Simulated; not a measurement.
# Cs2Gd2S3, PBE: a self-consistent calculation at fixed positions

Program: an electronic-structure code (development build), plane waves with its own PAW datasets. The cell is a crystal's, with a point defect. It was generated, and needn't be a real material.

## Input

Lengths are in Å, energies in eV and positions fractional. Keys for the starting density, mixing and convergence are left out.

```yaml
crystal:
  lattice:
    - [6.284325, 3.737307, 0.027434]
    - [-2.017405, 3.603299, 0.096024]
    - [-2.12284, 1.356033, 7.715446]
  atoms:
    - { symbol: Cs, position: [0.004695, 0.978434, 0.993128] }
    - { symbol: Cs, position: [0.497913, 0.476083, 0.99969] }
    - { symbol: Gd, position: [0.212947, 0.285922, 0.517517] }
    - { symbol: Gd, position: [0.749142, 0.750752, 0.502663] }
    - { symbol: S, position: [0.633999, 0.118007, 0.699503] }
    - { symbol: S, position: [0.381462, 0.824419, 0.304161] }
    - { symbol: S, position: [0.881985, 0.346199, 0.308516] }
kpoints:
  mp_grid: { grid: [3, 5, 3], shift: [0.5, 0.5, 0.0] }
magnetization:
  spin_polarized: false
scf:
  occupations: { method: fermi_dirac }
  lower_state_search: "off"
hamiltonian:
  pseudopotentials: { kind: paw }
  xc: pbe
basis:
  ecutwfc: 420
```

## Result

- Free energy: -32707.8114 eV per cell, -4672.5445 eV per atom (its zero depends on the PAW datasets)
- Energy extrapolated to zero smearing: -32706.9003 eV per cell
- Valence electrons: 72
- k-points at the start of the run: 23
- Spin: not polarised

Electrons near each atom are the smooth valence density's integral over a sphere (radii in Å: Cs 1.40, Gd 1.40, S 1.32). The spheres may overlap, only waves up to 11 Å⁻¹ are summed, and the values aren't ionic charges.

| Atom | Electrons |
|---|---|
| Cs 1 | 6.71 |
| Cs 2 | 6.72 |
| Gd 3 | 15.77 |
| Gd 4 | 15.81 |
| S 5 | 5.35 |
| S 6 | 5.29 |
| S 7 | 5.37 |

Long-wave Fourier components of the smooth valence density, as its integral over the cell times exp(-iG·r), in electrons:

| h k l | d, Å | Re | Im |
|---|---|---|---|
| 0 0 1 | 7.665 | -23.1 | -2.73 |
| 1 0 0 | 7.226 | -0.04 | 4.17 |
| 1 0 -1 | 5.704 | -0.14 | 0.48 |
| 1 0 1 | 4.903 | -4.52 | -4.18 |
| 0 1 1 | 4.031 | 6.07 | 3.46 |
| 0 1 0 | 3.936 | -0.37 | -2.07 |
| 0 0 2 | 3.833 | 24.7 | -0.08 |
| 1 0 -2 | 3.619 | 5.35 | -2.84 |
| 2 0 0 | 3.613 | -14.3 | -2.21 |
| 1 1 0 | 3.563 | -14.4 | -2.27 |
| 1 -1 -1 | 3.531 | -12.2 | -11.8 |
| 1 1 1 | 3.510 | 21.4 | -0.19 |
| 2 0 -1 | 3.476 | 19.7 | 6.04 |
| 1 -1 0 | 3.359 | 19.7 | 6.30 |

This state isn't known to be the ground state.
